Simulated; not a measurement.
# Rh2Te, a composed functional: a self-consistent calculation at fixed positions

Program: an electronic-structure code (development build), plane waves with its own PAW datasets. The cell is a known structure type with other elements put in, at an estimated volume. It was generated, and needn't be a real material.

## Input

Lengths are in Å, energies in eV and positions fractional. Keys for the starting density, mixing and convergence are left out.

```yaml
crystal:
  lattice:
    - [0.0, 3.39896562, 3.39896562]
    - [3.39896562, 0.0, 3.39896562]
    - [3.39896562, 3.39896562, 0.0]
  atoms:
    - { symbol: Rh, position: [0.25, 0.25, 0.25] }
    - { symbol: Rh, position: [0.75, 0.75, 0.75] }
    - { symbol: Te, position: [0.0, 0.0, 0.0] }
kpoints:
  mp_grid: { grid: [5, 5, 5], shift: [0.0, 0.0, 0.0] }
magnetization:
  spin_polarized: false
scf:
  occupations: { method: gaussian, width: 0.025 }
  lower_state_search: "off"
hamiltonian:
  pseudopotentials: { kind: paw }
  xc: { exchange: pbe, correlation: pbe }
basis:
  ecutwfc: 420
```

## Result

- Free energy: -19784.0382 eV per cell, -6594.6794 eV per atom (its zero depends on the PAW datasets)
- Energy extrapolated to zero smearing: -19784.0375 eV per cell
- Valence electrons: 50
- k-points at the start of the run: 10
- Spin: not polarised

Electrons near each atom are the smooth valence density's integral over a sphere (radii in Å: Rh 1.40, Te 1.40). The spheres may overlap, only waves up to 11 Å⁻¹ are summed, and the values aren't ionic charges.

| Atom | Electrons |
|---|---|
| Rh 1 | 15.82 |
| Rh 2 | 15.82 |
| Te 3 | 13.91 |

Long-wave Fourier components of the smooth valence density, as its integral over the cell times exp(-iG·r), in electrons:

| h k l | d, Å | Re | Im |
|---|---|---|---|
| 0 0 1 | 3.925 | 11.3 | 0.00 |
| 0 1 0 | 3.925 | 11.3 | 0.00 |
| 1 0 0 | 3.925 | 11.3 | 0.00 |
| 1 1 1 | 3.925 | 11.3 | 0.00 |
| 0 1 1 | 3.399 | -13.2 | 0.00 |
| 1 0 1 | 3.399 | -13.2 | 0.00 |
| 1 1 0 | 3.399 | -13.2 | 0.00 |
| 0 1 -1 | 2.403 | 24.7 | 0.00 |
| 1 0 -1 | 2.403 | 24.7 | 0.00 |
| 1 1 2 | 2.403 | 24.7 | 0.00 |
| 1 2 1 | 2.403 | 24.7 | 0.00 |
| 1 -1 0 | 2.403 | 24.7 | 0.00 |
| 2 1 1 | 2.403 | 24.7 | 0.00 |
| 0 1 2 | 2.050 | 6.11 | 0.00 |

This state isn't known to be the ground state.
